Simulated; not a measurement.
# Tb2Zn4, PBE: a self-consistent calculation at fixed positions

Program: an electronic-structure code (development build), plane waves with its own PAW datasets. The cell is disordered. It was generated, and needn't be a real material.

## Input

Lengths are in Å, energies in eV and positions fractional. Keys for the starting density, mixing and convergence are left out.

```yaml
crystal:
  lattice:
    - [6.790249, -0.510302, 0.953586]
    - [-0.087437, 4.520569, 0.389908]
    - [0.023005, -0.95702, 4.194461]
  atoms:
    - { symbol: Tb, position: [0.524294, 0.613051, 0.682554] }
    - { symbol: Tb, position: [0.964157, 0.091115, 0.640994] }
    - { symbol: Zn, position: [0.631584, 0.215958, 0.078693] }
    - { symbol: Zn, position: [0.814066, 0.703972, 0.124452] }
    - { symbol: Zn, position: [0.134356, 0.537481, 0.21167] }
    - { symbol: Zn, position: [0.355267, 0.035018, 0.390796] }
kpoints:
  mp_grid: { grid: [3, 4, 4], shift: [0.5, 0.5, 0.5] }
magnetization:
  spin_polarized: false
scf:
  occupations: { method: fermi_dirac }
  lower_state_search: "off"
hamiltonian:
  pseudopotentials: { kind: paw }
  xc: pbe
basis:
  ecutwfc: 420
```

## Result

- Free energy: -33153.7131 eV per cell, -5525.6189 eV per atom (its zero depends on the PAW datasets)
- Energy extrapolated to zero smearing: -33152.8674 eV per cell
- Valence electrons: 86
- k-points at the start of the run: 24
- Spin: not polarised

Electrons near each atom are the smooth valence density's integral over a sphere (radii in Å: Tb 1.40, Zn 1.40). The spheres may overlap, only waves up to 11 Å⁻¹ are summed, and the values aren't ionic charges.

| Atom | Electrons |
|---|---|
| Tb 1 | 16.89 |
| Tb 2 | 16.90 |
| Zn 3 | 11.49 |
| Zn 4 | 11.43 |
| Zn 5 | 11.18 |
| Zn 6 | 11.35 |

Long-wave Fourier components of the smooth valence density, as the integral over the cell of the density times exp(-iG·r), in electrons:

| h k l | d, Å | Re | Im |
|---|---|---|---|
| 1 0 0 | 6.778 | -2.84 | 7.68 |
| 0 1 0 | 4.487 | 0.54 | 1.59 |
| 0 0 1 | 4.215 | -4.59 | -3.21 |
| 1 -1 0 | 3.850 | 8.45 | 2.90 |
| 1 0 1 | 3.843 | -6.32 | 9.72 |
| 1 1 0 | 3.641 | 5.62 | -3.62 |
| 2 0 0 | 3.389 | 13.2 | -1.02 |
| 1 0 -1 | 3.363 | 6.19 | 16.8 |
| 0 1 -1 | 3.288 | -12.1 | -2.02 |
| 1 -1 1 | 3.163 | -28.8 | 15.3 |
| 0 1 1 | 2.894 | -10.2 | 4.30 |
| 2 0 1 | 2.855 | -17.4 | 11.2 |
| 1 1 -1 | 2.788 | -25.0 | -7.66 |
| 2 -1 0 | 2.787 | 5.84 | 21.6 |

This state isn't known to be the ground state. Spin polarisation was switched off, and a magnetic state may lie much lower.
